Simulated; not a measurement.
# Pb3O8V2, a composed functional: a self-consistent calculation at fixed positions

Program: an electronic-structure code (development build), plane waves with its own PAW datasets. The cell is strained, with displaced atoms. It was generated, and needn't be a real material.

## Input

Lengths are in Å, energies in eV and positions fractional. Keys for the starting density, mixing and convergence are left out.

```yaml
crystal:
  lattice:
    - [7.98606342, 0.02987322, -0.11434539]
    - [5.56607232, 5.6416247, -0.07033767]
    - [5.47831467, 2.33231359, 5.07989639]
  atoms:
    - { symbol: Pb, position: [0.00056914, 0.9962328, 0.0111352] }
    - { symbol: O, position: [0.35060582, 0.32765941, 0.32837633] }
    - { symbol: O, position: [0.66608531, 0.66424059, 0.66863985] }
    - { symbol: O, position: [0.28709661, 0.27633587, 0.75335422] }
    - { symbol: O, position: [0.74484407, 0.28921356, 0.27576987] }
    - { symbol: O, position: [0.28873452, 0.74335927, 0.28032472] }
    - { symbol: O, position: [0.71654921, 0.71488385, 0.26035878] }
    - { symbol: O, position: [0.71532722, 0.24413898, 0.72371379] }
    - { symbol: O, position: [0.26029894, 0.7167917, 0.70374053] }
    - { symbol: Pb, position: [0.20452537, 0.21279483, 0.20577581] }
    - { symbol: Pb, position: [0.79191192, 0.78820972, 0.79282021] }
    - { symbol: V, position: [0.41191331, 0.40374644, 0.41277799] }
    - { symbol: V, position: [0.59091409, 0.58672707, 0.59012459] }
kpoints:
  mp_grid: { grid: [4, 4, 4], shift: [0.0, 0.5, 0.0] }
magnetization:
  spin_polarized: false
scf:
  occupations: { method: fermi_dirac }
  lower_state_search: "off"
hamiltonian:
  pseudopotentials: { kind: paw }
  xc:
    exchange: { pbe: { weight: 1.0, kappa: 0.88, mu: 0.248 } }
    correlation: { pbe: { weight: 1.0, beta: 0.0712 } }
basis:
  ecutwfc: 420
```

## Result

- Free energy: -46266.2623 eV per cell, -3558.9433 eV per atom (its zero depends on the PAW datasets)
- Energy extrapolated to zero smearing: -46266.2623 eV per cell
- Valence electrons: 116
- k-points at the start of the run: 32
- Spin: not polarised

Electrons near each atom are the smooth valence density's integral over a sphere (radii in Å: Pb 1.40, O 0.95, V 1.40). The spheres may overlap, only waves up to 11 Å⁻¹ are summed, and the values aren't ionic charges.

| Atom | Electrons |
|---|---|
| Pb 1 | 11.59 |
| O 2 | 5.81 |
| O 3 | 5.73 |
| O 4 | 5.62 |
| O 5 | 5.63 |
| O 6 | 5.62 |
| O 7 | 5.66 |
| O 8 | 5.61 |
| O 9 | 5.63 |
| Pb 10 | 11.60 |
| Pb 11 | 11.61 |
| V 12 | 15.03 |
| V 13 | 14.90 |

Long-wave Fourier components of the smooth valence density, as its integral over the cell times exp(-iG·r), in electrons:

| h k l | d, Å | Re | Im |
|---|---|---|---|
| 1 1 1 | 7.069 | -4.19 | -1.05 |
| 1 0 0 | 5.208 | -13.2 | 0.60 |
| 0 0 1 | 5.154 | -11.7 | -0.67 |
| 0 1 0 | 5.125 | -12.3 | -0.43 |
| 1 1 0 | 4.837 | 7.52 | 0.11 |
| 0 1 1 | 4.734 | 7.12 | -0.86 |
| 1 0 1 | 4.702 | 8.04 | -0.79 |
| 2 1 1 | 3.804 | -6.94 | 0.56 |
| 1 2 1 | 3.755 | -6.33 | -0.25 |
| 1 1 2 | 3.712 | -6.49 | -2.35 |
| 2 2 2 | 3.535 | -19.8 | -1.84 |
| 2 2 1 | 3.374 | 32.4 | 0.53 |
| 2 1 2 | 3.290 | 32.1 | -0.45 |
| 1 2 2 | 3.289 | 32.0 | 0.43 |

This state isn't known to be the ground state.
